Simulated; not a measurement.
# HgS4I, PBE: a self-consistent calculation at fixed positions

Program: an electronic-structure code (development build), plane waves with its own PAW datasets. The cell is a known structure type with other elements put in, then strained and with its atoms displaced. It was generated, and needn't be a real material.

## Input

Lengths are in Å, energies in eV and positions fractional. Keys for the starting density, mixing and convergence are left out.

```yaml
crystal:
  lattice:
    - [0.004346, -0.031584, 4.437188]
    - [6.077771, -6.152037, 2.266223]
    - [6.006399, 6.08501, -2.254702]
  atoms:
    - { symbol: Hg, position: [0.048797, 0.980439, 0.005977] }
    - { symbol: S, position: [0.433303, 0.015644, 0.273314] }
    - { symbol: S, position: [0.602757, 0.295878, 0.993682] }
    - { symbol: S, position: [0.126153, 0.997243, 0.700441] }
    - { symbol: S, position: [0.902833, 0.683932, 0.034885] }
    - { symbol: I, position: [0.794458, 0.44268, 0.513269] }
kpoints:
  mp_grid: { grid: [4, 2, 2], shift: [0.0, 0.5, 0.0] }
magnetization:
  spin_polarized: false
scf:
  occupations: { method: fermi_dirac }
  lower_state_search: "off"
hamiltonian:
  pseudopotentials: { kind: paw }
  xc: pbe
basis:
  ecutwfc: 420
```

## Result

- Free energy: -24924.1567 eV per cell, -4154.0261 eV per atom (its zero depends on the PAW datasets)
- Energy extrapolated to zero smearing: -24923.7547 eV per cell
- Valence electrons: 61
- k-points at the start of the run: 8
- Spin: not polarised

Electrons near each atom are the smooth valence density's integral over a sphere (radii in Å: Hg 1.40, S 1.32, I 1.40). The spheres may overlap, only waves up to 11 Å⁻¹ are summed, and the values aren't ionic charges.

| Atom | Electrons |
|---|---|
| Hg 1 | 18.34 |
| S 2 | 4.81 |
| S 3 | 4.72 |
| S 4 | 4.75 |
| S 5 | 4.74 |
| I 6 | 14.84 |

Long-wave Fourier components of the smooth valence density, as its integral over the cell times exp(-iG·r), in electrons:

| h k l | d, Å | Re | Im |
|---|---|---|---|
| 0 1 0 | 8.634 | 10.8 | -3.94 |
| 0 0 1 | 8.540 | 11.1 | -0.55 |
| 0 1 -1 | 6.102 | 24.4 | 8.60 |
| 0 1 1 | 6.042 | 26.6 | 5.43 |
| 0 2 0 | 4.317 | 26.5 | 10.8 |
| 0 0 2 | 4.270 | 28.4 | -5.78 |
| 1 1 -1 | 4.189 | 11.0 | 8.39 |
| 1 1 0 | 4.167 | 15.0 | -15.0 |
| 1 0 -1 | 4.162 | 10.6 | -16.2 |
| 1 0 0 | 4.151 | 17.3 | 7.66 |
| 0 2 -1 | 3.868 | 0.35 | -5.47 |
| 0 1 -2 | 3.843 | -6.16 | -2.77 |
| 0 2 1 | 3.837 | -3.46 | -4.34 |
| 0 1 2 | 3.812 | -3.75 | -2.27 |

This state isn't known to be the ground state.
